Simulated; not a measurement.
# Ge2Li5, a composed functional: a self-consistent calculation at fixed positions

Program: an electronic-structure code (development build), plane waves with its own PAW datasets. The system is an isolated atom, molecule or cluster in a periodic box.

## Input

Lengths are in Å, energies in eV and positions fractional. Keys for the starting density, mixing and convergence are left out.

```yaml
crystal:
  lattice:
    - [12.577399, 0.0, 0.0]
    - [0.0, 11.804425, 0.0]
    - [0.0, 0.0, 13.223281]
  atoms:
    - { symbol: Ge, position: [0.486341986, 0.417175302, 0.511080409] }
    - { symbol: Li, position: [0.576049686, 0.454521129, 0.657365339] }
    - { symbol: Li, position: [0.435728177, 0.616181676, 0.639302332] }
    - { symbol: Li, position: [0.360229846, 0.581942042, 0.484472732] }
    - { symbol: Ge, position: [0.401387565, 0.383818324, 0.342634661] }
    - { symbol: Li, position: [0.503681957, 0.584166407, 0.352659082] }
    - { symbol: Li, position: [0.639770154, 0.437506552, 0.371267793] }
kpoints:
  mp_grid: { grid: [1, 1, 1], shift: [0.0, 0.0, 0.0] }
magnetization:
  spin_polarized: false
scf:
  occupations: { method: gaussian, width: 0.0205 }
  lower_state_search: "off"
hamiltonian:
  pseudopotentials: { kind: paw }
  xc: { exchange: r2scan, correlation: pbe }
basis:
  ecutwfc: 500
```

## Result

- Free energy: -9624.0233 eV per cell, -1374.8605 eV per atom (its zero depends on the PAW datasets)
- Energy extrapolated to zero smearing: -9624.0176 eV per cell
- Valence electrons: 43
- k-points at the start of the run: 1
- Spin: not polarised

Electrons near each atom are the smooth valence density's integral over a sphere (radii in Å: Ge 1.40, Li 1.40). The spheres may overlap, only waves up to 11 Å⁻¹ are summed, and the values aren't ionic charges.

| Atom | Electrons |
|---|---|
| Ge 1 | 12.87 |
| Li 2 | 2.55 |
| Li 3 | 2.43 |
| Li 4 | 2.55 |
| Ge 5 | 12.65 |
| Li 6 | 2.48 |
| Li 7 | 2.38 |

Long-wave Fourier components of the smooth valence density, as its integral over the cell times exp(-iG·r), in electrons:

| h k l | d, Å | Re | Im |
|---|---|---|---|
| 0 0 1 | 13.223 | -31.3 | -10.6 |
| 1 0 0 | 12.577 | -36.6 | -9.27 |
| 0 1 0 | 11.804 | -34.2 | -13.3 |
| 1 0 1 | 9.113 | 21.7 | 14.0 |
| 1 0 -1 | 9.113 | 32.5 | -1.86 |
| 0 1 1 | 8.806 | 17.6 | 17.2 |
| 0 1 -1 | 8.806 | 32.8 | 1.67 |
| 1 1 0 | 8.607 | 26.1 | 18.0 |
| 1 -1 0 | 8.607 | 32.5 | -4.99 |
| 1 1 1 | 7.214 | -10.9 | -14.3 |
| 1 1 -1 | 7.214 | -30.1 | -11.5 |
| 1 -1 1 | 7.214 | -25.2 | -5.95 |
| 1 -1 -1 | 7.214 | -21.5 | 14.3 |
| 0 0 2 | 6.612 | 8.30 | 10.2 |

This state isn't known to be the ground state.
